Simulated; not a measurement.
# Mg2Sr2B2, PBE0: a self-consistent calculation at fixed positions

Program: an electronic-structure code (development build), plane waves with its own PAW datasets. The cell is a known structure type with other elements put in, at an estimated volume. It was generated, and needn't be a real material.

## Input

Lengths are in Å, energies in eV and positions fractional. Keys for the starting density, mixing and convergence are left out.

```yaml
crystal:
  lattice:
    - [4.211003, 0.0, 0.0]
    - [0.0, 4.211003, 0.0]
    - [0.0, 0.0, 7.188849]
  atoms:
    - { symbol: Mg, position: [0.0, 0.0, 0.0] }
    - { symbol: Mg, position: [0.5, 0.5, 0.0] }
    - { symbol: Sr, position: [0.5, 0.0, 0.661] }
    - { symbol: Sr, position: [0.0, 0.5, 0.339] }
    - { symbol: B, position: [0.5, 0.0, 0.206] }
    - { symbol: B, position: [0.0, 0.5, 0.794] }
kpoints:
  mp_grid: { grid: [3, 3, 2], shift: [0, 0, 0] }
magnetization:
  spin_polarized: false
scf:
  occupations: { method: fermi_dirac, width: 0.0733 }
hamiltonian:
  pseudopotentials: { kind: paw }
  xc: pbe0
basis:
  ecutwfc: 420
```

## Result

The hybrid ran on the mesh above. Its free energy and density were then corrected to a 4×4×3 mesh, by adding the change that a PBE run showed between the two meshes.

- Free energy: -11251.0741 eV per cell, -1875.1790 eV per atom (its zero depends on the PAW datasets)
- Valence electrons: 46
- k-points at the start of the run: 6
- Spin: not polarised

Electrons near each atom are the smooth valence density's integral over a sphere (radii in Å: Mg 1.40, Sr 1.40, B 1.15). The spheres may overlap, only waves up to 11 Å⁻¹ are summed, and the values aren't ionic charges.

| Atom | Electrons |
|---|---|
| Mg 1 | 9.12 |
| Mg 2 | 9.12 |
| Sr 3 | 8.06 |
| Sr 4 | 8.06 |
| B 5 | 2.35 |
| B 6 | 2.35 |

Long-wave Fourier components of the smooth valence density, as its integral over the cell times exp(-iG·r), in electrons:

| h k l | d, Å | Re | Im |
|---|---|---|---|
| 0 0 1 | 7.189 | 11.1 | 0.00 |
| 0 1 1 | 3.634 | 0.00 | 5.97 |
| 0 1 -1 | 3.634 | 0.00 | -5.97 |
| 1 0 1 | 3.634 | 0.00 | -5.97 |
| 1 0 -1 | 3.634 | 0.00 | 5.97 |
| 0 0 2 | 3.594 | 7.14 | 0.00 |
| 1 1 0 | 2.978 | 2.32 | 0.00 |
| 1 -1 0 | 2.978 | 2.32 | 0.00 |
| 1 1 1 | 2.751 | 17.5 | 0.00 |
| 1 1 -1 | 2.751 | 17.5 | 0.00 |
| 1 -1 1 | 2.751 | 17.5 | 0.00 |
| 1 -1 -1 | 2.751 | 17.5 | 0.00 |
| 0 1 2 | 2.734 | 0.00 | -8.51 |
| 0 1 -2 | 2.734 | 0.00 | 8.51 |

This state isn't known to be the ground state.
